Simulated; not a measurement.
# Ni4As4Se4, a composed functional: a self-consistent calculation at fixed positions

Program: an electronic-structure code (development build), plane waves with its own PAW datasets. The cell matches entry 9012260 of the Crystallography Open Database, at 1.011 times its volume per atom.

## Input

Lengths are in Å, energies in eV and positions fractional. Keys for the starting density, mixing and convergence are left out.

```yaml
crystal:
  lattice:
    - [5.867815, 0.0, 0.0]
    - [0.0, 5.867815, 0.0]
    - [0.0, 0.0, 5.867815]
  atoms:
    - { symbol: Ni, position: [0.0001, 0.0001, 0.0001] }
    - { symbol: Ni, position: [0.4999, 0.9999, 0.5001] }
    - { symbol: Ni, position: [0.5001, 0.4999, 0.9999] }
    - { symbol: Ni, position: [0.9999, 0.5001, 0.4999] }
    - { symbol: As, position: [0.6208, 0.6208, 0.6208] }
    - { symbol: As, position: [0.8792, 0.3792, 0.1208] }
    - { symbol: As, position: [0.1208, 0.8792, 0.3792] }
    - { symbol: As, position: [0.3792, 0.1208, 0.8792] }
    - { symbol: Se, position: [0.3789, 0.3789, 0.3789] }
    - { symbol: Se, position: [0.1211, 0.6211, 0.8789] }
    - { symbol: Se, position: [0.8789, 0.1211, 0.6211] }
    - { symbol: Se, position: [0.6211, 0.8789, 0.1211] }
kpoints:
  mp_grid: { grid: [3, 3, 3], shift: [0.0, 0.0, 0.0] }
magnetization:
  spin_polarized: false
scf:
  occupations: { method: fermi_dirac }
  lower_state_search: "off"
hamiltonian:
  pseudopotentials: { kind: paw }
  xc: { exchange: { rpbe: 0.22, b88: 0.78 }, correlation: lyp }
basis:
  ecutwfc: 420
```

## Result

- Free energy: -64771.1484 eV per cell, -5397.5957 eV per atom (its zero depends on the PAW datasets)
- Energy extrapolated to zero smearing: -64771.0264 eV per cell
- Valence electrons: 196
- k-points at the start of the run: 4
- Spin: not polarised

Electrons near each atom are the smooth valence density's integral over a sphere (radii in Å: Ni 1.38, As 1.40, Se 1.40). The spheres may overlap, only waves up to 11 Å⁻¹ are summed, and the values aren't ionic charges.

| Atom | Electrons |
|---|---|
| Ni 1 | 17.87 |
| Ni 2 | 17.87 |
| Ni 3 | 17.87 |
| Ni 4 | 17.87 |
| As 5 | 14.07 |
| As 6 | 14.07 |
| As 7 | 14.07 |
| As 8 | 14.07 |
| Se 9 | 15.14 |
| Se 10 | 15.14 |
| Se 11 | 15.14 |
| Se 12 | 15.14 |

Long-wave Fourier components of the smooth valence density, as its integral over the cell times exp(-iG·r), in electrons:

| h k l | d, Å | Re | Im |
|---|---|---|---|
| 0 1 1 | 4.149 | 0.00 | 1.79 |
| 0 1 -1 | 4.149 | 0.00 | 1.79 |
| 1 0 1 | 4.149 | 0.00 | 1.79 |
| 1 0 -1 | 4.149 | 0.00 | -1.79 |
| 1 1 0 | 4.149 | 0.00 | 1.79 |
| 1 -1 0 | 4.149 | 0.00 | 1.79 |
| 1 1 1 | 3.388 | 23.3 | 1.27 |
| 1 1 -1 | 3.388 | 23.3 | -1.27 |
| 1 -1 1 | 3.388 | 23.3 | -1.27 |
| 1 -1 -1 | 3.388 | 23.3 | 1.27 |
| 0 0 2 | 2.934 | 58.1 | 0.00 |
| 0 2 0 | 2.934 | 58.1 | 0.00 |
| 2 0 0 | 2.934 | 58.1 | 0.00 |
| 0 1 2 | 2.624 | 0.00 | -2.41 |

This state isn't known to be the ground state.
